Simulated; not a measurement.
# YbSbSr2O6, r2SCAN +U: a self-consistent calculation at fixed positions

Program: an electronic-structure code (development build), plane waves with its own PAW datasets. The cell is a known structure type with other elements put in, at an estimated volume. It was generated, and needn't be a real material.

## Input

Lengths are in Å, energies in eV and positions fractional. Keys for the starting density, mixing and convergence are left out.

```yaml
crystal:
  lattice:
    - [0.0, 4.23698879, 4.23698879]
    - [4.23698879, 0.0, 4.23698879]
    - [4.23698879, 4.23698879, 0.0]
  atoms:
    - { symbol: Yb, position: [0.0, 0.0, 0.0], spin: 1.0 }
    - { symbol: Sb, position: [0.5, 0.5, 0.5] }
    - { symbol: Sr, position: [0.25, 0.25, 0.25] }
    - { symbol: Sr, position: [0.75, 0.75, 0.75] }
    - { symbol: O, position: [0.733656507, 0.266343493, 0.266343493] }
    - { symbol: O, position: [0.266343493, 0.733656507, 0.733656507] }
    - { symbol: O, position: [0.266343493, 0.733656507, 0.266343493] }
    - { symbol: O, position: [0.733656507, 0.266343493, 0.733656507] }
    - { symbol: O, position: [0.266343493, 0.266343493, 0.733656507] }
    - { symbol: O, position: [0.733656507, 0.733656507, 0.266343493] }
kpoints:
  mp_grid: { grid: [4, 4, 4], shift: [0.0, 0.0, 0.0] }
magnetization:
  spin_polarized: true
scf:
  occupations: { method: fermi_dirac }
hamiltonian:
  pseudopotentials: { kind: paw }
  xc: r2scan
  hubbard:
    projectors: all-electron-ortho-atomic
    sites: [{ species: Yb, l: f, u_eff: 2.26 }]
basis:
  ecutwfc: 500
```

## Result

- Free energy: -30838.5742 eV per cell, -3083.8574 eV per atom (its zero depends on the PAW datasets)
- Energy extrapolated to zero smearing: -30838.5739 eV per cell
- Valence electrons: 95
- k-points at the start of the run: 36 (the crystal's symmetry wasn't imposed)
- Spin: collinear
- Total spin moment of the cell: about 1.0 μB

Electrons near each atom are the smooth valence density's integral over a sphere (radii in Å: Yb 1.40, Sb 1.40, Sr 1.40, O 0.95). The spheres may overlap, only waves up to 11 Å⁻¹ are summed, and the values aren't ionic charges. The spin moments are the program's own, from other spheres that don't overlap.

| Atom | Electrons | Spin moment, μB |
|---|---|---|
| Yb 1 | 22.02 | 0.97 |
| Sb 2 | 13.98 | 0.00 |
| Sr 3 | 7.91 | 0.00 |
| Sr 4 | 7.91 | 0.00 |
| O 5 | 5.74 | 0.01 |
| O 6 | 5.74 | 0.01 |
| O 7 | 5.74 | 0.01 |
| O 8 | 5.74 | 0.01 |
| O 9 | 5.74 | 0.01 |
| O 10 | 5.74 | 0.01 |

Eigenvalues of the Hubbard occupation matrices (spin up; spin down):

- Yb 1 4f: 1.00 1.00 1.00 1.00 1.00 1.00 1.00; 0.04 1.00 1.00 1.00 1.00 1.00 1.00

Long-wave Fourier components of the smooth valence density, as the integral over the cell of the density times exp(-iG·r), in electrons:

| h k l | d, Å | Re | Im |
|---|---|---|---|
| 0 0 1 | 4.893 | 5.06 | 0.00 |
| 0 1 0 | 4.893 | 5.06 | 0.00 |
| 1 0 0 | 4.893 | 5.06 | 0.00 |
| 1 1 1 | 4.893 | 5.06 | 0.00 |
| 0 1 1 | 4.237 | 28.2 | 0.00 |
| 1 0 1 | 4.237 | 28.2 | 0.00 |
| 1 1 0 | 4.237 | 28.2 | 0.00 |
| 0 1 -1 | 2.996 | 25.3 | 0.00 |
| 1 0 -1 | 2.996 | 25.3 | 0.00 |
| 1 1 2 | 2.996 | 25.3 | 0.00 |
| 1 2 1 | 2.996 | 25.3 | 0.00 |
| 1 -1 0 | 2.996 | 25.3 | 0.00 |
| 2 1 1 | 2.996 | 25.3 | 0.00 |
| 0 1 2 | 2.555 | 7.81 | 0.00 |

This state isn't known to be the ground state.
